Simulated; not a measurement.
# HgO2Rb2, PBE: a self-consistent calculation at fixed positions

Program: an electronic-structure code (development build), plane waves with its own PAW datasets. The cell matches entry 1540109 of the Crystallography Open Database, at 1.003 times its volume per atom.

## Input

Lengths are in Å, energies in eV and positions fractional. Keys for the starting density, mixing and convergence are left out.

```yaml
crystal:
  lattice:
    - [0.0, 4.143673, 0.0]
    - [4.143673, 0.0, 0.0]
    - [2.071836, 2.071836, -7.127538]
  atoms:
    - { symbol: Hg, position: [0.0, 0.0, 0.0] }
    - { symbol: O, position: [0.1387, 0.1387, 0.7226] }
    - { symbol: O, position: [0.8613, 0.8613, 0.2774] }
    - { symbol: Rb, position: [0.333, 0.333, 0.334] }
    - { symbol: Rb, position: [0.667, 0.667, 0.666] }
kpoints:
  mp_grid: { grid: [5, 5, 3], shift: [0.5, 0.5, 0.5] }
magnetization:
  spin_polarized: false
scf:
  occupations: { method: fermi_dirac, width: 0.0459 }
  lower_state_search: "off"
hamiltonian:
  pseudopotentials: { kind: paw }
  xc: pbe
basis:
  ecutwfc: 420
```

## Result

- Free energy: -21483.2698 eV per cell, -4296.6540 eV per atom (its zero depends on the PAW datasets)
- Energy extrapolated to zero smearing: -21483.2698 eV per cell
- Valence electrons: 50
- k-points at the start of the run: 24
- Spin: not polarised

Electrons near each atom are the smooth valence density's integral over a sphere (radii in Å: Hg 1.40, O 0.95, Rb 1.40). The spheres may overlap, only waves up to 11 Å⁻¹ are summed, and the values aren't ionic charges.

| Atom | Electrons |
|---|---|
| Hg 1 | 18.86 |
| O 2 | 5.58 |
| O 3 | 5.58 |
| Rb 4 | 7.49 |
| Rb 5 | 7.49 |

Long-wave Fourier components of the smooth valence density, as its integral over the cell times exp(-iG·r), in electrons:

| h k l | d, Å | Re | Im |
|---|---|---|---|
| 0 0 1 | 7.128 | 8.43 | 0.00 |
| 0 1 0 | 3.979 | 16.2 | 0.00 |
| 0 1 1 | 3.979 | 16.2 | 0.00 |
| 1 0 0 | 3.979 | 16.2 | 0.00 |
| 1 0 1 | 3.979 | 16.2 | 0.00 |
| 0 0 2 | 3.564 | -0.61 | 0.00 |
| 0 1 2 | 3.123 | 13.6 | 0.00 |
| 0 1 -1 | 3.123 | 13.6 | 0.00 |
| 1 0 2 | 3.123 | 13.6 | 0.00 |
| 1 0 -1 | 3.123 | 13.6 | 0.00 |
| 1 -1 0 | 2.930 | 29.1 | 0.00 |
| 1 1 1 | 2.930 | 29.1 | 0.00 |
| 1 1 0 | 2.710 | 6.21 | 0.00 |
| 1 1 2 | 2.710 | 6.21 | 0.00 |

This state isn't known to be the ground state.
